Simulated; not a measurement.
# Se2Er4, PBE: a self-consistent calculation at fixed positions

Program: an electronic-structure code (development build), plane waves with its own PAW datasets. The cell is a known structure type with other elements put in, at an estimated volume. It was generated, and needn't be a real material.

## Input

Lengths are in Å, energies in eV and positions fractional. Keys for the starting density, mixing and convergence are left out.

```yaml
crystal:
  lattice:
    - [0.0, 7.02457529, 7.02457529]
    - [3.51228765, 0.0, 3.51228765]
    - [3.51228765, 3.51228765, 0.0]
  atoms:
    - { symbol: Se, position: [0.0, 0.0, 0.0] }
    - { symbol: Se, position: [0.5, 0.0, 0.0] }
    - { symbol: Er, position: [0.125, 0.25, 0.25] }
    - { symbol: Er, position: [0.625, 0.25, 0.25] }
    - { symbol: Er, position: [0.375, 0.75, 0.75] }
    - { symbol: Er, position: [0.875, 0.75, 0.75] }
kpoints:
  mp_grid: { grid: [3, 5, 5], shift: [0.0, 0.5, 0.5] }
magnetization:
  spin_polarized: true
scf:
  occupations: { method: fermi_dirac, width: 0.066 }
hamiltonian:
  pseudopotentials: { kind: paw }
  xc: pbe
basis:
  ecutwfc: 420
```

## Result

- Free energy: -59291.6794 eV per cell, -9881.9466 eV per atom (its zero depends on the PAW datasets)
- Energy extrapolated to zero smearing: -59291.4682 eV per cell
- Valence electrons: 120
- k-points at the start of the run: 38 (the crystal's symmetry wasn't imposed)
- Spin: collinear
- Total spin moment of the cell: about 0.0 μB

Electrons near each atom are the smooth valence density's integral over a sphere (radii in Å: Se 1.40, Er 1.40). The spheres may overlap, only waves up to 11 Å⁻¹ are summed, and the values aren't ionic charges. The spin moments are the program's own, from other spheres that don't overlap.

| Atom | Electrons | Spin moment, μB |
|---|---|---|
| Se 1 | 15.09 | 0.00 |
| Se 2 | 15.09 | 0.00 |
| Er 3 | 19.94 | -2.40 |
| Er 4 | 19.94 | 2.40 |
| Er 5 | 19.94 | 2.40 |
| Er 6 | 19.94 | -2.40 |

Long-wave Fourier components of the smooth valence density, as its integral over the cell times exp(-iG·r), in electrons:

| h k l | d, Å | Re | Im |
|---|---|---|---|
| 0 0 1 | 4.056 | 25.3 | 0.00 |
| 0 1 0 | 4.056 | 25.3 | 0.00 |
| 2 1 1 | 4.056 | 25.3 | 0.00 |
| 2 0 0 | 4.056 | 25.3 | 0.00 |
| 0 1 1 | 3.512 | -39.4 | 0.00 |
| 2 1 0 | 3.512 | -39.4 | 0.00 |
| 2 0 1 | 3.512 | -39.4 | 0.00 |
| 0 1 -1 | 2.484 | 69.8 | 0.00 |
| 2 1 2 | 2.484 | 69.8 | 0.00 |
| 2 2 1 | 2.484 | 69.8 | 0.00 |
| 2 0 -1 | 2.484 | 69.8 | 0.00 |
| 2 -1 0 | 2.484 | 69.8 | 0.00 |
| 4 1 1 | 2.484 | 69.8 | 0.00 |
| 2 2 2 | 2.118 | 16.3 | 0.00 |

This state isn't known to be the ground state. An open f shell has many self-consistent states, and a run often ends in a higher one.
